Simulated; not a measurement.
# Ca3Ir2O8, PBE: a self-consistent calculation at fixed positions

Program: an electronic-structure code (development build), plane waves with its own PAW datasets. The cell is disordered. It was generated, and needn't be a real material.

## Input

Lengths are in Å, energies in eV and positions fractional. Keys for the starting density, mixing and convergence are left out.

```yaml
crystal:
  lattice:
    - [5.228479, -0.452935, -0.342385]
    - [1.086782, 5.845655, -0.631046]
    - [-0.544439, 0.978373, 6.053355]
  atoms:
    - { symbol: Ca, position: [0.053971, 0.254922, 0.319845] }
    - { symbol: Ca, position: [0.945928, 0.769853, 0.118178] }
    - { symbol: Ca, position: [0.6183, 0.231209, 0.628993] }
    - { symbol: Ir, position: [0.171902, 0.062898, 0.806708] }
    - { symbol: Ir, position: [0.499496, 0.31648, 0.083954] }
    - { symbol: O, position: [0.470694, 0.906627, 0.100259] }
    - { symbol: O, position: [0.255778, 0.876594, 0.498773] }
    - { symbol: O, position: [0.999261, 0.433434, 0.839253] }
    - { symbol: O, position: [0.345139, 0.697087, 0.916963] }
    - { symbol: O, position: [0.975256, 0.620073, 0.596235] }
    - { symbol: O, position: [0.611425, 0.798716, 0.376598] }
    - { symbol: O, position: [0.905766, 0.912429, 0.498259] }
    - { symbol: O, position: [0.353892, 0.606267, 0.640658] }
kpoints:
  mp_grid: { grid: [4, 3, 3], shift: [0.5, 0.5, 0.5] }
magnetization:
  spin_polarized: false
scf:
  occupations: { method: fermi_dirac }
  lower_state_search: "off"
hamiltonian:
  pseudopotentials: { kind: paw }
  xc: pbe
basis:
  ecutwfc: 420
```

## Result

- Free energy: -33837.1869 eV per cell, -2602.8605 eV per atom (its zero depends on the PAW datasets)
- Energy extrapolated to zero smearing: -33837.0231 eV per cell
- Valence electrons: 112
- k-points at the start of the run: 18
- Spin: not polarised

Electrons near each atom are the smooth valence density's integral over a sphere (radii in Å: Ca 1.40, Ir 1.40, O 0.95). The spheres may overlap, only waves up to 11 Å⁻¹ are summed, and the values aren't ionic charges.

| Atom | Electrons |
|---|---|
| Ca 1 | 8.51 |
| Ca 2 | 8.37 |
| Ca 3 | 8.46 |
| Ir 4 | 15.71 |
| Ir 5 | 15.62 |
| O 6 | 5.40 |
| O 7 | 5.40 |
| O 8 | 5.39 |
| O 9 | 5.38 |
| O 10 | 5.31 |
| O 11 | 5.33 |
| O 12 | 5.44 |
| O 13 | 5.31 |

Long-wave Fourier components of the smooth valence density, as its integral over the cell times exp(-iG·r), in electrons:

| h k l | d, Å | Re | Im |
|---|---|---|---|
| 0 0 1 | 6.062 | 3.90 | 6.98 |
| 0 1 0 | 5.939 | 8.95 | -2.13 |
| 1 0 0 | 5.155 | 0.68 | -14.7 |
| 0 1 1 | 4.361 | -2.01 | -8.04 |
| 1 0 -1 | 4.306 | -23.6 | -14.1 |
| 0 1 -1 | 4.133 | -6.35 | -8.15 |
| 1 1 0 | 4.126 | 4.93 | 0.20 |
| 1 -1 0 | 3.695 | 2.30 | -11.9 |
| 1 0 1 | 3.633 | 2.36 | 0.03 |
| 1 1 -1 | 3.580 | -8.54 | -6.98 |
| 1 -1 -1 | 3.399 | -2.14 | -2.66 |
| 1 1 1 | 3.264 | 5.43 | 10.3 |
| 0 0 2 | 3.031 | 5.01 | -9.13 |
| 0 2 0 | 2.969 | -15.2 | 7.28 |

This state isn't known to be the ground state.
